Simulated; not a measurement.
# Re2PdAuSn2, a composed functional: a self-consistent calculation at fixed positions

Program: an electronic-structure code (development build), plane waves with its own PAW datasets. The cell is a crystal's, with a point defect. It was generated, and needn't be a real material.

## Input

Lengths are in Å, energies in eV and positions fractional. Keys for the starting density, mixing and convergence are left out.

```yaml
crystal:
  lattice:
    - [2.251503, 4.147243, -0.06577]
    - [-2.254717, 4.149098, 0.068862]
    - [-0.174012, 0.002307, 6.29395]
  atoms:
    - { symbol: Re, position: [0.056641, 0.990945, 0.985512] }
    - { symbol: Re, position: [0.955785, 0.996096, 0.503224] }
    - { symbol: Pd, position: [0.338369, 0.312387, 0.234339] }
    - { symbol: Au, position: [0.675134, 0.720239, 0.772562] }
    - { symbol: Sn, position: [0.685581, 0.651712, 0.245383] }
    - { symbol: Sn, position: [0.327202, 0.408019, 0.733834] }
kpoints:
  mp_grid: { grid: [5, 5, 3], shift: [0.0, 0.5, 0.5] }
magnetization:
  spin_polarized: false
scf:
  occupations: { method: fermi_dirac }
  lower_state_search: "off"
hamiltonian:
  pseudopotentials: { kind: paw }
  xc: { exchange: r2scan, correlation: pbesol }
basis:
  ecutwfc: 500
```

## Result

- Free energy: -54048.9601 eV per cell, -9008.1600 eV per atom (its zero depends on the PAW datasets)
- Energy extrapolated to zero smearing: -54048.8580 eV per cell
- Valence electrons: 95
- k-points at the start of the run: 38
- Spin: not polarised

Electrons near each atom are the smooth valence density's integral over a sphere (radii in Å: Re 1.40, Pd 1.40, Au 1.40, Sn 1.40). The spheres may overlap, only waves up to 11 Å⁻¹ are summed, and the values aren't ionic charges.

| Atom | Electrons |
|---|---|
| Re 1 | 13.31 |
| Re 2 | 13.34 |
| Pd 3 | 17.36 |
| Au 4 | 18.02 |
| Sn 5 | 12.28 |
| Sn 6 | 12.37 |

Long-wave Fourier components of the smooth valence density, as its integral over the cell times exp(-iG·r), in electrons:

| h k l | d, Å | Re | Im |
|---|---|---|---|
| 0 0 1 | 6.286 | 3.04 | 1.95 |
| 1 1 0 | 4.148 | -5.54 | 4.16 |
| 0 1 0 | 3.957 | -1.14 | 4.70 |
| 1 0 0 | 3.955 | -2.49 | 0.41 |
| 1 1 1 | 3.463 | -0.49 | -4.73 |
| 1 1 -1 | 3.461 | -4.08 | -9.10 |
| 0 1 1 | 3.429 | -12.5 | 2.92 |
| 1 0 -1 | 3.426 | 4.40 | -5.53 |
| 0 1 -1 | 3.275 | 11.7 | 0.40 |
| 1 0 1 | 3.274 | -7.14 | -2.85 |
| 0 0 2 | 3.143 | -23.2 | 0.02 |
| 0 1 2 | 2.525 | 23.3 | 0.98 |
| 1 0 -2 | 2.523 | 32.2 | -2.40 |
| 1 1 2 | 2.506 | 34.4 | -2.74 |

This state isn't known to be the ground state.
